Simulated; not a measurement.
# YLi2Ru3, a composed functional: a self-consistent calculation at fixed positions

Program: an electronic-structure code (development build), plane waves with its own PAW datasets. The cell is a known structure type with other elements put in, at an estimated volume. It was generated, and needn't be a real material.

## Input

Lengths are in Å, energies in eV and positions fractional. Keys for the starting density, mixing and convergence are left out.

```yaml
crystal:
  lattice:
    - [5.718119, 0.0, 0.0]
    - [-2.859059, 4.952041, 0.0]
    - [0.0, 0.0, 3.158997]
  atoms:
    - { symbol: "Y", position: [0.0, 0.0, 0.0] }
    - { symbol: Li, position: [0.3333, 0.6667, 0.0] }
    - { symbol: Li, position: [0.6666, 0.3333, 0.0] }
    - { symbol: Ru, position: [0.5, 0.0, 0.5], spin: 2.0 }
    - { symbol: Ru, position: [0.5, 0.5, 0.5], spin: 2.0 }
    - { symbol: Ru, position: [0.0, 0.5, 0.5], spin: 2.0 }
kpoints:
  mp_grid: { grid: [4, 4, 6], shift: [0, 0, 0] }
magnetization:
  spin_polarized: true
scf:
  occupations: { method: fermi_dirac }
hamiltonian:
  pseudopotentials: { kind: paw }
  xc:
    exchange: hjs_pbesol
    correlation: pbesol
    exx: { coeff: 0.242, omega: 0.178 }
basis:
  ecutwfc: 420
```

## Result

- Free energy: -21719.2437 eV per cell, -3619.8740 eV per atom (its zero depends on the PAW datasets)
- Energy extrapolated to zero smearing: -21719.2017 eV per cell
- Valence electrons: 65
- k-points at the start of the run: 28
- Spin: collinear
- Total spin moment of the cell: about -4.2 μB

Electrons near each atom are the smooth valence density's integral over a sphere (radii in Å: Y 1.40, Li 1.40, Ru 1.40). The spheres may overlap, only waves up to 11 Å⁻¹ are summed, and the values aren't ionic charges. The spin moments are the program's own, from other spheres that don't overlap.

| Atom | Electrons | Spin moment, μB |
|---|---|---|
| Y 1 | 8.80 | 0.18 |
| Li 2 | 4.46 | 0.00 |
| Li 3 | 4.46 | 0.00 |
| Ru 4 | 15.06 | -1.28 |
| Ru 5 | 15.06 | -1.28 |
| Ru 6 | 15.06 | -1.28 |

Long-wave Fourier components of the smooth valence density, as its integral over the cell times exp(-iG·r), in electrons:

| h k l | d, Å | Re | Im |
|---|---|---|---|
| 0 1 0 | 4.952 | -7.67 | 0.00 |
| 1 0 0 | 4.952 | -7.67 | 0.00 |
| 1 -1 0 | 4.952 | -7.67 | 0.00 |
| 0 0 1 | 3.159 | -20.8 | 0.00 |
| 1 1 0 | 2.859 | -0.58 | 0.00 |
| 1 -2 0 | 2.859 | -0.58 | 0.00 |
| 2 -1 0 | 2.859 | -0.58 | 0.00 |
| 0 1 1 | 2.663 | 11.2 | 0.00 |
| 0 1 -1 | 2.663 | 11.2 | 0.00 |
| 1 0 1 | 2.663 | 11.2 | 0.00 |
| 1 0 -1 | 2.663 | 11.2 | 0.00 |
| 1 -1 1 | 2.663 | 11.2 | 0.00 |
| 1 -1 -1 | 2.663 | 11.2 | 0.00 |
| 0 2 0 | 2.476 | 25.7 | 0.00 |

This state isn't known to be the ground state.
